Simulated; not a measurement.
# Bi2Ag2K4, r2SCAN: a self-consistent calculation at fixed positions

Program: an electronic-structure code (development build), plane waves with its own PAW datasets. The cell is strained, with displaced atoms. It was generated, and needn't be a real material.

## Input

Lengths are in Å, energies in eV and positions fractional. Keys for the starting density, mixing and convergence are left out.

```yaml
crystal:
  lattice:
    - [5.260663, 4.008112, 0.14661]
    - [5.257574, -4.00422, 0.129684]
    - [-0.165619, -0.012785, -6.318622]
  atoms:
    - { symbol: Bi, position: [0.227603, 0.80202, 0.763752] }
    - { symbol: Bi, position: [0.761171, 0.251383, 0.259176] }
    - { symbol: Ag, position: [0.491802, 0.47911, 0.020122] }
    - { symbol: Ag, position: [0.511581, 0.48523, 0.508277] }
    - { symbol: K, position: [0.659587, 0.972434, 0.730616] }
    - { symbol: K, position: [0.310621, 0.037203, 0.203776] }
    - { symbol: K, position: [0.933846, 0.696328, 0.277507] }
    - { symbol: K, position: [0.0291, 0.321855, 0.798081] }
kpoints:
  mp_grid: { grid: [3, 3, 3], shift: [0.0, 0.5, 0.5] }
magnetization:
  spin_polarized: false
scf:
  occupations: { method: gaussian, width: 0.1563 }
  lower_state_search: "off"
hamiltonian:
  pseudopotentials: { kind: paw }
  xc: r2scan
basis:
  ecutwfc: 500
```

## Result

- Free energy: -46202.2903 eV per cell, -5775.2863 eV per atom (its zero depends on the PAW datasets)
- Energy extrapolated to zero smearing: -46202.2903 eV per cell
- Valence electrons: 104
- k-points at the start of the run: 14
- Spin: not polarised

Electrons near each atom are the smooth valence density's integral over a sphere (radii in Å: Bi 1.40, Ag 1.40, K 1.40). The spheres may overlap, only waves up to 11 Å⁻¹ are summed, and the values aren't ionic charges.

| Atom | Electrons |
|---|---|
| Bi 1 | 12.99 |
| Bi 2 | 13.15 |
| Ag 3 | 18.15 |
| Ag 4 | 18.13 |
| K 5 | 7.85 |
| K 6 | 7.86 |
| K 7 | 7.84 |
| K 8 | 7.85 |

Long-wave Fourier components of the smooth valence density, as the integral over the cell of the density times exp(-iG·r), in electrons:

| h k l | d, Å | Re | Im |
|---|---|---|---|
| 1 0 0 | 6.373 | -24.2 | 1.46 |
| 0 1 0 | 6.370 | -21.1 | -4.61 |
| 0 0 1 | 6.312 | 2.45 | -1.23 |
| 1 1 0 | 5.254 | 38.8 | -0.94 |
| 1 0 -1 | 4.566 | -13.7 | -7.85 |
| 0 1 -1 | 4.549 | 13.8 | -7.01 |
| 0 1 1 | 4.421 | -11.5 | 2.05 |
| 1 0 1 | 4.408 | 14.9 | -5.73 |
| 1 1 -1 | 4.146 | -2.23 | -0.73 |
| 1 -1 0 | 4.006 | 5.50 | -8.36 |
| 1 1 1 | 3.938 | 0.30 | -3.29 |
| 1 -1 -1 | 3.389 | 15.7 | 4.39 |
| 1 -1 1 | 3.376 | -16.9 | -2.12 |
| 2 1 0 | 3.210 | -38.3 | -4.62 |

This state isn't known to be the ground state.
